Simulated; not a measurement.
# KOsCl6, a composed functional +U: a self-consistent calculation at fixed positions

Program: an electronic-structure code (development build), plane waves with its own PAW datasets. The cell is a crystal's, with a point defect. It was generated, and needn't be a real material.

## Input

Lengths are in Å, energies in eV and positions fractional. Keys for the starting density, mixing and convergence are left out.

```yaml
crystal:
  lattice:
    - [-0.100461, 4.836496, 5.004866]
    - [4.741086, 0.021859, 4.882546]
    - [4.867222, 4.840312, -0.104278]
  atoms:
    - { symbol: K, position: [0.238315, 0.252557, 0.270265] }
    - { symbol: Os, position: [0.019801, 0.994769, 0.983901] }
    - { symbol: Cl, position: [0.75829, 0.242413, 0.239703] }
    - { symbol: Cl, position: [0.237156, 0.779659, 0.242359] }
    - { symbol: Cl, position: [0.220515, 0.771178, 0.745182] }
    - { symbol: Cl, position: [0.774075, 0.21891, 0.755077] }
    - { symbol: Cl, position: [0.27513, 0.221235, 0.756996] }
    - { symbol: Cl, position: [0.765843, 0.770947, 0.244033] }
kpoints:
  mp_grid: { grid: [3, 3, 3], shift: [0.5, 0.5, 0.0] }
magnetization:
  spin_polarized: false
scf:
  occupations: { method: fermi_dirac }
  lower_state_search: "off"
hamiltonian:
  pseudopotentials: { kind: paw }
  xc: { exchange: r2scan, correlation: pbe }
  hubbard:
    projectors: all-electron-ortho-atomic
    sites: [{ species: Os, l: d, u: 3.99, j: 0.91 }]
total_charge: -2
basis:
  ecutwfc: 500
```

## Result

- Free energy: -19439.7276 eV per cell, -2429.9659 eV per atom (its zero depends on the PAW datasets)
- Energy extrapolated to zero smearing: -19439.6487 eV per cell
- Valence electrons: 69
- k-points at the start of the run: 14
- Spin: not polarised

Electrons near each atom are the smooth valence density's integral over a sphere (radii in Å: K 1.40, Os 1.40, Cl 1.28). The spheres may overlap, only waves up to 11 Å⁻¹ are summed, and the values aren't ionic charges.

| Atom | Electrons |
|---|---|
| K 1 | 7.82 |
| Os 2 | 15.06 |
| Cl 3 | 6.32 |
| Cl 4 | 6.38 |
| Cl 5 | 6.41 |
| Cl 6 | 6.38 |
| Cl 7 | 6.34 |
| Cl 8 | 6.35 |

Eigenvalues of the Hubbard occupation matrices (for one spin):

- Os 2 5d: 0.34 0.39 0.72 0.95 0.97

Long-wave Fourier components of the smooth valence density, as its integral over the cell times exp(-iG·r), in electrons:

| h k l | d, Å | Re | Im |
|---|---|---|---|
| 0 0 1 | 5.735 | 13.6 | -5.83 |
| 1 0 0 | 5.729 | 16.2 | -8.71 |
| 1 1 1 | 5.578 | 14.3 | 7.10 |
| 0 1 0 | 5.544 | 18.2 | -6.72 |
| 1 1 0 | 4.992 | 16.9 | -0.52 |
| 0 1 1 | 4.851 | 16.5 | 2.99 |
| 1 0 1 | 4.827 | 16.6 | 0.17 |
| 1 0 -1 | 3.562 | 7.07 | -0.66 |
| 2 1 1 | 3.477 | 7.40 | 2.46 |
| 0 1 -1 | 3.463 | 7.58 | -1.03 |
| 1 1 2 | 3.431 | 7.13 | -1.73 |
| 1 -1 0 | 3.412 | 7.54 | -2.93 |
| 1 2 1 | 3.401 | 7.34 | 0.24 |
| 2 1 0 | 3.033 | 8.96 | 3.36 |

This state isn't known to be the ground state.
